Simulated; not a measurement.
# Au4Cu4S8, a composed functional: a self-consistent calculation at fixed positions

Program: an electronic-structure code (development build), plane waves with its own PAW datasets. The cell is a known structure type with other elements put in, then strained and with its atoms displaced. It was generated, and needn't be a real material.

## Input

Lengths are in Å, energies in eV and positions fractional. Keys for the starting density, mixing and convergence are left out.

```yaml
crystal:
  lattice:
    - [5.786983, 0.0143, 0.01744]
    - [0.009082, 3.751343, 0.001418]
    - [0.041322, 0.005291, 13.988379]
  atoms:
    - { symbol: Au, position: [0.24217, 0.271031, 0.065064] }
    - { symbol: Au, position: [0.262748, 0.759379, 0.556921] }
    - { symbol: Au, position: [0.730031, 0.242418, 0.434636] }
    - { symbol: Au, position: [0.766685, 0.734247, 0.931675] }
    - { symbol: Cu, position: [0.251052, 0.258737, 0.822398] }
    - { symbol: Cu, position: [0.261724, 0.785168, 0.326451] }
    - { symbol: Cu, position: [0.744267, 0.216132, 0.672637] }
    - { symbol: Cu, position: [0.741318, 0.778508, 0.171987] }
    - { symbol: S, position: [0.888, 0.261282, 0.826791] }
    - { symbol: S, position: [0.620639, 0.737125, 0.321814] }
    - { symbol: S, position: [0.38609, 0.236288, 0.677441] }
    - { symbol: S, position: [0.130065, 0.772864, 0.176548] }
    - { symbol: S, position: [0.61416, 0.240584, 0.081106] }
    - { symbol: S, position: [0.862789, 0.790361, 0.606287] }
    - { symbol: S, position: [0.138262, 0.234204, 0.403981] }
    - { symbol: S, position: [0.373738, 0.700687, 0.897357] }
kpoints:
  mp_grid: { grid: [3, 5, 2], shift: [0.0, 0.0, 0.5] }
magnetization:
  spin_polarized: false
scf:
  occupations: { method: gaussian, width: 0.176 }
  lower_state_search: "off"
hamiltonian:
  pseudopotentials: { kind: paw }
  xc: { exchange: { pbe: 0.14, slater: 0.86 }, correlation: lda }
basis:
  ecutwfc: 420
```

## Result

- Free energy: -84958.3446 eV per cell, -5309.8965 eV per atom (its zero depends on the PAW datasets)
- Energy extrapolated to zero smearing: -84958.2466 eV per cell
- Valence electrons: 200
- k-points at the start of the run: 15
- Spin: not polarised

Electrons near each atom are the smooth valence density's integral over a sphere (radii in Å: Au 1.40, Cu 1.40, S 1.32). The spheres may overlap, only waves up to 11 Å⁻¹ are summed, and the values aren't ionic charges.

| Atom | Electrons |
|---|---|
| Au 1 | 17.93 |
| Au 2 | 17.74 |
| Au 3 | 17.76 |
| Au 4 | 17.84 |
| Cu 5 | 19.20 |
| Cu 6 | 19.13 |
| Cu 7 | 19.30 |
| Cu 8 | 18.77 |
| S 9 | 5.45 |
| S 10 | 5.46 |
| S 11 | 5.45 |
| S 12 | 5.35 |
| S 13 | 5.45 |
| S 14 | 5.52 |
| S 15 | 5.35 |
| S 16 | 5.42 |

Long-wave Fourier components of the smooth valence density, as its integral over the cell times exp(-iG·r), in electrons:

| h k l | d, Å | Re | Im |
|---|---|---|---|
| 0 0 1 | 13.988 | -0.31 | 0.57 |
| 0 0 2 | 6.994 | 1.10 | 1.38 |
| 1 0 0 | 5.787 | -4.76 | -0.67 |
| 1 0 1 | 5.359 | -0.40 | 2.73 |
| 1 0 -1 | 5.336 | 2.87 | -1.53 |
| 0 0 3 | 4.663 | -1.41 | -2.34 |
| 1 0 2 | 4.472 | 13.7 | 0.25 |
| 1 0 -2 | 4.446 | -13.0 | -0.54 |
| 0 1 0 | 3.751 | 7.73 | -0.44 |
| 1 0 3 | 3.641 | -9.38 | 4.29 |
| 0 1 1 | 3.624 | 30.3 | -3.77 |
| 0 1 -1 | 3.623 | -46.0 | 3.64 |
| 1 0 -3 | 3.620 | -3.98 | 1.19 |
| 0 0 4 | 3.497 | -35.5 | -1.21 |

This state isn't known to be the ground state.
